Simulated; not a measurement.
# Mo2V2B2, PBE with spin-orbit coupling: a self-consistent calculation at fixed positions

Program: an electronic-structure code (development build), plane waves with its own PAW datasets. The cell is a known structure type with other elements put in, then strained and with its atoms displaced. It was generated, and needn't be a real material.

## Input

Lengths are in Å, energies in eV and positions fractional. Keys for the starting density, mixing and convergence are left out.

```yaml
crystal:
  lattice:
    - [3.174149, -0.015536, -0.01639]
    - [1.620883, -6.913041, -0.011969]
    - [0.015852, -0.001677, -3.07049]
  atoms:
    - { symbol: Mo, position: [0.402936, 0.176253, 0.749397] }
    - { symbol: Mo, position: [0.599776, 0.817737, 0.26354] }
    - { symbol: V, position: [0.187397, 0.602722, 0.746457] }
    - { symbol: V, position: [0.797752, 0.391787, 0.241159] }
    - { symbol: B, position: [0.965425, 0.063546, 0.237548] }
    - { symbol: B, position: [0.036343, 0.933014, 0.74468] }
kpoints:
  mp_grid: { grid: [6, 3, 6], shift: [0.0, 0.0, 0.0] }
magnetization:
  noncollinear: true
  spin_orbit: true
scf:
  occupations: { method: fermi_dirac }
hamiltonian:
  pseudopotentials: { kind: paw_fr }
  xc: pbe
basis:
  ecutwfc: 420
```

## Result

- Free energy: -16053.7576 eV per cell, -2675.6263 eV per atom (its zero depends on the PAW datasets)
- Energy extrapolated to zero smearing: -16053.7187 eV per cell
- Valence electrons: 60
- k-points at the start of the run: 56
- Spin: spinor wavefunctions, with every site's spin moment under 0.01 μB

Electrons near each atom are the smooth valence density's integral over a sphere (radii in Å: Mo 1.40, V 1.40, B 1.15). The spheres may overlap, only waves up to 11 Å⁻¹ are summed, and the values aren't ionic charges.

| Atom | Electrons |
|---|---|
| Mo 1 | 13.08 |
| Mo 2 | 13.07 |
| V 3 | 12.57 |
| V 4 | 12.57 |
| B 5 | 3.44 |
| B 6 | 3.44 |

Long-wave Fourier components of the smooth valence density, as its integral over the cell times exp(-iG·r), in electrons:

| h k l | d, Å | Re | Im |
|---|---|---|---|
| 0 1 0 | 6.905 | -3.29 | -0.07 |
| 0 2 0 | 3.453 | -4.36 | -0.22 |
| 1 1 0 | 3.100 | -5.78 | 0.21 |
| 1 0 0 | 3.087 | -4.31 | 0.37 |
| 0 0 1 | 3.070 | -0.36 | 0.04 |
| 0 1 1 | 2.807 | 1.73 | -0.92 |
| 0 1 -1 | 2.804 | -2.56 | -1.07 |
| 1 2 0 | 2.625 | -9.72 | -0.96 |
| 1 -1 0 | 2.601 | -8.53 | -0.47 |
| 0 3 0 | 2.302 | -4.66 | -0.30 |
| 0 2 1 | 2.296 | 20.4 | 0.82 |
| 0 2 -1 | 2.293 | -19.6 | -0.64 |
| 1 1 1 | 2.193 | -16.5 | -1.09 |
| 1 0 1 | 2.188 | 18.3 | 0.72 |

This state isn't known to be the ground state.
